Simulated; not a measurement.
# Cs2H6B6, PBEsol: a self-consistent calculation at fixed positions

Program: an electronic-structure code (development build), plane waves with its own PAW datasets. The cell is a known structure type with other elements put in, at an estimated volume, with no exact symmetry. It was generated, and needn't be a real material.

## Input

Lengths are in Å, energies in eV and positions fractional. Keys for the starting density, mixing and convergence are left out.

```yaml
crystal:
  lattice:
    - [0.0162999, 4.76979269, 4.62494936]
    - [4.70671266, -0.03503813, 4.67628739]
    - [4.69196971, 4.80638776, -0.02029418]
  atoms:
    - { symbol: Cs, position: [0.252713, 0.245905, 0.253686] }
    - { symbol: Cs, position: [0.74777, 0.746656, 0.750088] }
    - { symbol: H, position: [0.760796, 0.251012, 0.238844] }
    - { symbol: H, position: [0.236482, 0.753244, 0.249687] }
    - { symbol: H, position: [0.247729, 0.757857, 0.75332] }
    - { symbol: H, position: [0.757337, 0.23964, 0.755944] }
    - { symbol: H, position: [0.254261, 0.238766, 0.747958] }
    - { symbol: H, position: [0.754857, 0.760243, 0.249951] }
    - { symbol: B, position: [0.871924, 0.12715, 0.12553] }
    - { symbol: B, position: [0.1315, 0.864458, 0.12152] }
    - { symbol: B, position: [0.132992, 0.873299, 0.870356] }
    - { symbol: B, position: [0.872688, 0.121189, 0.867948] }
    - { symbol: B, position: [0.122044, 0.127025, 0.877056] }
    - { symbol: B, position: [0.873821, 0.87176, 0.135727] }
kpoints:
  mp_grid: { grid: [4, 4, 4], shift: [0.5, 0.5, 0.5] }
magnetization:
  spin_polarized: false
scf:
  occupations: { method: fermi_dirac, width: 0.0519 }
  lower_state_search: "off"
hamiltonian:
  pseudopotentials: { kind: paw }
  xc: pbesol
basis:
  ecutwfc: 420
```

## Result

- Free energy: -12184.2930 eV per cell, -870.3066 eV per atom (its zero depends on the PAW datasets)
- Energy extrapolated to zero smearing: -12184.2930 eV per cell
- Valence electrons: 42
- k-points at the start of the run: 32
- Spin: not polarised

Electrons near each atom are the smooth valence density's integral over a sphere (radii in Å: Cs 1.40, H 0.66, B 1.15). The spheres may overlap, only waves up to 11 Å⁻¹ are summed, and the values aren't ionic charges.

| Atom | Electrons |
|---|---|
| Cs 1 | 6.68 |
| Cs 2 | 6.69 |
| H 3 | 0.84 |
| H 4 | 0.83 |
| H 5 | 0.86 |
| H 6 | 0.86 |
| H 7 | 0.82 |
| H 8 | 0.88 |
| B 9 | 3.82 |
| B 10 | 3.83 |
| B 11 | 3.87 |
| B 12 | 3.72 |
| B 13 | 3.84 |
| B 14 | 3.89 |

Long-wave Fourier components of the smooth valence density, as its integral over the cell times exp(-iG·r), in electrons:

| h k l | d, Å | Re | Im |
|---|---|---|---|
| 0 1 0 | 5.487 | 10.5 | 0.16 |
| 0 0 1 | 5.463 | 10.2 | 0.02 |
| 1 1 1 | 5.433 | 10.9 | 0.12 |
| 1 0 0 | 5.408 | 10.1 | -0.05 |
| 1 0 1 | 4.805 | -0.47 | -0.03 |
| 0 1 1 | 4.691 | -0.42 | 0.09 |
| 1 1 0 | 4.660 | -0.33 | -0.14 |
| 0 1 -1 | 3.371 | 8.96 | 0.07 |
| 1 1 2 | 3.357 | 9.01 | -0.28 |
| 1 -1 0 | 3.356 | 8.84 | -0.18 |
| 2 1 1 | 3.320 | 8.90 | -0.09 |
| 1 2 1 | 3.317 | 8.90 | 0.81 |
| 1 0 -1 | 3.295 | 8.59 | 0.09 |
| 1 -1 1 | 2.897 | 1.36 | 0.00 |

This state isn't known to be the ground state.
